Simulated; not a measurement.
# KF, r2SCAN: a self-consistent calculation at fixed positions

Program: an electronic-structure code (development build), plane waves with its own PAW datasets. The cell matches entry 1010978 of the Crystallography Open Database, at 1.040 times its volume per atom.

## Input

Lengths are in Å, energies in eV and positions fractional. Keys for the starting density, mixing and convergence are left out.

```yaml
crystal:
  lattice:
    - [0.0, 2.70674698, 2.70674698]
    - [2.70674698, 0.0, 2.70674698]
    - [2.70674698, 2.70674698, 0.0]
  atoms:
    - { symbol: K, position: [0.0, 0.0, 0.0] }
    - { symbol: F, position: [0.5, 0.5, 0.5] }
kpoints:
  mp_grid: { grid: [6, 6, 6], shift: [0.0, 0.0, 0.0] }
magnetization:
  spin_polarized: false
scf:
  occupations: { method: cold, width: 0.0118 }
  lower_state_search: "off"
hamiltonian:
  pseudopotentials: { kind: paw }
  xc: r2scan
basis:
  ecutwfc: 500
```

## Result

- Free energy: -2355.1805 eV per cell, -1177.5903 eV per atom (its zero depends on the PAW datasets)
- Energy extrapolated to zero smearing: -2355.1805 eV per cell
- Valence electrons: 16
- k-points at the start of the run: 16
- Spin: not polarised

Electrons near each atom are the smooth valence density's integral over a sphere (radii in Å: K 1.40, F 0.96). The spheres may overlap, only waves up to 11 Å⁻¹ are summed, and the values aren't ionic charges.

| Atom | Electrons |
|---|---|
| K 1 | 7.85 |
| F 2 | 6.71 |

Long-wave Fourier components of the smooth valence density, as its integral over the cell times exp(-iG·r), in electrons:

| h k l | d, Å | Re | Im |
|---|---|---|---|
| 0 0 1 | 3.126 | -0.48 | 0.00 |
| 0 1 0 | 3.126 | -0.48 | 0.00 |
| 1 0 0 | 3.126 | -0.48 | 0.00 |
| 1 1 1 | 3.126 | -0.48 | 0.00 |
| 0 1 1 | 2.707 | 9.86 | 0.00 |
| 1 0 1 | 2.707 | 9.86 | 0.00 |
| 1 1 0 | 2.707 | 9.86 | 0.00 |
| 0 1 -1 | 1.914 | 6.46 | 0.00 |
| 1 0 -1 | 1.914 | 6.46 | 0.00 |
| 1 1 2 | 1.914 | 6.46 | 0.00 |
| 1 -1 0 | 1.914 | 6.46 | 0.00 |
| 1 2 1 | 1.914 | 6.46 | 0.00 |
| 2 1 1 | 1.914 | 6.46 | 0.00 |
| 0 1 2 | 1.632 | -1.21 | 0.00 |

This state isn't known to be the ground state.
